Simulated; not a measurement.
# H6Se3, PBE: a self-consistent calculation at fixed positions

Program: an electronic-structure code (development build), plane waves with its own PAW datasets. The cell is a slab in vacuum. It was generated, and needn't be a real material.

## Input

Lengths are in Å, energies in eV and positions fractional. Keys for the starting density, mixing and convergence are left out.

```yaml
crystal:
  lattice:
    - [4.167021, 0.0, 0.0]
    - [2.13428, -3.721881, 0.0]
    - [0.0, 0.0, 20.077214]
  atoms:
    - { symbol: H, position: [0.260781, 0.336129, 0.016989] }
    - { symbol: H, position: [0.634853, 0.6537, 0.203465] }
    - { symbol: H, position: [0.900756, 0.975482, 0.365884] }
    - { symbol: H, position: [0.88221, 0.022343, 0.115075] }
    - { symbol: H, position: [0.390676, 0.275769, 0.276996] }
    - { symbol: H, position: [0.638995, 0.623343, 0.450106] }
    - { symbol: Se, position: [0.302915, 0.219617, 0.157685] }
    - { symbol: Se, position: [0.639649, 0.597031, 0.322233] }
    - { symbol: Se, position: [0.071047, 0.906435, 0.502757] }
kpoints:
  mp_grid: { grid: [5, 5, 1], shift: [0.0, 0.5, 0.0] }
magnetization:
  spin_polarized: false
scf:
  occupations: { method: fermi_dirac }
  lower_state_search: "off"
hamiltonian:
  pseudopotentials: { kind: paw }
  xc: pbe
basis:
  ecutwfc: 420
```

## Result

- Free energy: -16489.5436 eV per cell, -1832.1715 eV per atom (its zero depends on the PAW datasets)
- Energy extrapolated to zero smearing: -16489.4379 eV per cell
- Valence electrons: 54
- k-points at the start of the run: 13
- Spin: not polarised

Electrons near each atom are the smooth valence density's integral over a sphere (radii in Å: H 0.66, Se 1.40). The spheres may overlap, only waves up to 11 Å⁻¹ are summed, and the values aren't ionic charges.

| Atom | Electrons |
|---|---|
| H 1 | 0.42 |
| H 2 | 0.43 |
| H 3 | 0.40 |
| H 4 | 0.42 |
| H 5 | 0.43 |
| H 6 | 0.41 |
| Se 7 | 14.49 |
| Se 8 | 14.51 |
| Se 9 | 14.47 |

Long-wave Fourier components of the smooth valence density, as the integral over the cell of the density times exp(-iG·r), in electrons:

| h k l | d, Å | Re | Im |
|---|---|---|---|
| 0 0 1 | 20.077 | -13.9 | -30.9 |
| 0 0 2 | 10.039 | -0.18 | -2.34 |
| 0 0 3 | 6.692 | -14.3 | 0.41 |
| 0 0 4 | 5.019 | 1.41 | -3.90 |
| 0 0 5 | 4.015 | -18.7 | 20.6 |
| 0 1 0 | 3.722 | 2.45 | 1.57 |
| 0 1 1 | 3.659 | -8.16 | -10.2 |
| 0 1 -1 | 3.659 | -0.52 | -23.9 |
| 1 1 0 | 3.657 | 0.99 | -8.14 |
| 1 0 0 | 3.615 | -1.16 | -6.60 |
| 1 1 1 | 3.598 | -28.1 | 14.1 |
| 1 1 -1 | 3.598 | -10.2 | -3.85 |
| 1 0 1 | 3.558 | -9.63 | 4.80 |
| 1 0 -1 | 3.558 | -8.82 | -16.4 |

This state isn't known to be the ground state.
